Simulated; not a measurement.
# GeH4, PBE: a self-consistent calculation at fixed positions

Program: an electronic-structure code (development build), plane waves with its own PAW datasets. The system is an isolated atom, molecule or cluster in a periodic box.

## Input

Lengths are in Å, energies in eV and positions fractional. Keys for the starting density, mixing and convergence are left out.

```yaml
crystal:
  lattice:
    - [14.107988, 0.0, 0.0]
    - [0.0, 14.418294, 0.0]
    - [0.0, 0.0, 14.072395]
  atoms:
    - { symbol: Ge, position: [0.525028605, 0.497789727, 0.48186022] }
    - { symbol: H, position: [0.569472264, 0.413639497, 0.429911244] }
    - { symbol: H, position: [0.541939722, 0.586360503, 0.423806765] }
    - { symbol: H, position: [0.422737539, 0.4836247, 0.499021292] }
    - { symbol: H, position: [0.577262461, 0.509779895, 0.576193235] }
kpoints:
  mp_grid: { grid: [1, 1, 1], shift: [0.0, 0.0, 0.0] }
magnetization:
  spin_polarized: false
scf:
  occupations: { method: fixed }
  lower_state_search: "off"
hamiltonian:
  pseudopotentials: { kind: paw }
  xc: pbe
basis:
  ecutwfc: 420
```

## Result

- Free energy: -4357.8852 eV per cell, -871.5770 eV per atom (its zero depends on the PAW datasets)
- Valence electrons: 18
- k-points at the start of the run: 1
- Spin: not polarised

Electrons near each atom are the smooth valence density's integral over a sphere (radii in Å: Ge 1.40, H 0.66). The spheres may overlap, only waves up to 11 Å⁻¹ are summed, and the values aren't ionic charges.

| Atom | Electrons |
|---|---|
| Ge 1 | 13.62 |
| H 2 | 0.68 |
| H 3 | 0.69 |
| H 4 | 0.72 |
| H 5 | 0.69 |

Long-wave Fourier components of the smooth valence density, as its integral over the cell times exp(-iG·r), in electrons:

| h k l | d, Å | Re | Im |
|---|---|---|---|
| 0 1 0 | 14.418 | -17.3 | -0.23 |
| 1 0 0 | 14.108 | -17.1 | 2.83 |
| 0 0 1 | 14.072 | -17.2 | -1.98 |
| 1 1 0 | 10.084 | 16.5 | -2.49 |
| 1 -1 0 | 10.084 | 16.5 | -2.87 |
| 0 1 1 | 10.071 | 16.6 | 2.05 |
| 0 1 -1 | 10.071 | 16.6 | -1.58 |
| 1 0 1 | 9.963 | 16.7 | -0.71 |
| 1 0 -1 | 9.963 | 16.1 | -4.56 |
| 1 1 1 | 8.197 | -16.1 | 0.49 |
| 1 1 -1 | 8.197 | -15.6 | 4.12 |
| 1 -1 1 | 8.197 | -16.1 | 0.98 |
| 1 -1 -1 | 8.197 | -15.5 | 4.42 |
| 0 2 0 | 7.209 | 15.6 | 0.43 |

This state isn't known to be the ground state.
